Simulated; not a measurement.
# Ru2Sb4, PBE: a self-consistent calculation at fixed positions

Program: an electronic-structure code (development build), plane waves with its own PAW datasets. The cell is strained, with displaced atoms. It was generated, and needn't be a real material.

## Input

Lengths are in Å, energies in eV and positions fractional. Keys for the starting density, mixing and convergence are left out.

```yaml
crystal:
  lattice:
    - [6.036395, -0.027922, -0.015504]
    - [-0.031313, 6.650745, -0.022715]
    - [-0.008282, -0.010819, 3.203688]
  atoms:
    - { symbol: Ru, position: [0.979737, 0.015274, 0.047961] }
    - { symbol: Ru, position: [0.465379, 0.511911, 0.464445] }
    - { symbol: Sb, position: [0.179694, 0.388342, 0.005985] }
    - { symbol: Sb, position: [0.836745, 0.630495, 0.970546] }
    - { symbol: Sb, position: [0.675533, 0.152049, 0.513526] }
    - { symbol: Sb, position: [0.338698, 0.864812, 0.512122] }
kpoints:
  mp_grid: { grid: [3, 3, 6], shift: [0.5, 0.0, 0.0] }
magnetization:
  spin_polarized: false
scf:
  occupations: { method: fermi_dirac }
  lower_state_search: "off"
hamiltonian:
  pseudopotentials: { kind: paw }
  xc: pbe
basis:
  ecutwfc: 420
```

## Result

- Free energy: -37695.3505 eV per cell, -6282.5584 eV per atom (its zero depends on the PAW datasets)
- Energy extrapolated to zero smearing: -37695.3278 eV per cell
- Valence electrons: 92
- k-points at the start of the run: 28
- Spin: not polarised

Electrons near each atom are the smooth valence density's integral over a sphere (radii in Å: Ru 1.40, Sb 1.40). The spheres may overlap, only waves up to 11 Å⁻¹ are summed, and the values aren't ionic charges.

| Atom | Electrons |
|---|---|
| Ru 1 | 15.15 |
| Ru 2 | 15.43 |
| Sb 3 | 13.43 |
| Sb 4 | 13.19 |
| Sb 5 | 13.27 |
| Sb 6 | 13.23 |

Long-wave Fourier components of the smooth valence density, as its integral over the cell times exp(-iG·r), in electrons:

| h k l | d, Å | Re | Im |
|---|---|---|---|
| 0 1 0 | 6.650 | -2.73 | -0.05 |
| 1 0 0 | 6.036 | -0.22 | -1.33 |
| 1 -1 0 | 4.491 | 7.90 | 6.37 |
| 1 1 0 | 4.449 | 12.1 | 3.80 |
| 0 2 0 | 3.325 | 17.2 | -3.23 |
| 0 0 1 | 3.204 | -0.34 | -2.50 |
| 2 0 0 | 3.018 | -0.78 | 8.45 |
| 1 -2 0 | 2.924 | -27.3 | -2.20 |
| 1 2 0 | 2.901 | 31.5 | -6.37 |
| 0 1 -1 | 2.894 | -3.58 | 0.31 |
| 0 1 1 | 2.878 | -6.30 | -1.02 |
| 1 0 -1 | 2.836 | 35.5 | 2.93 |
| 1 0 1 | 2.824 | 31.8 | 1.51 |
| 2 -1 0 | 2.758 | 22.3 | -2.21 |

This state isn't known to be the ground state.
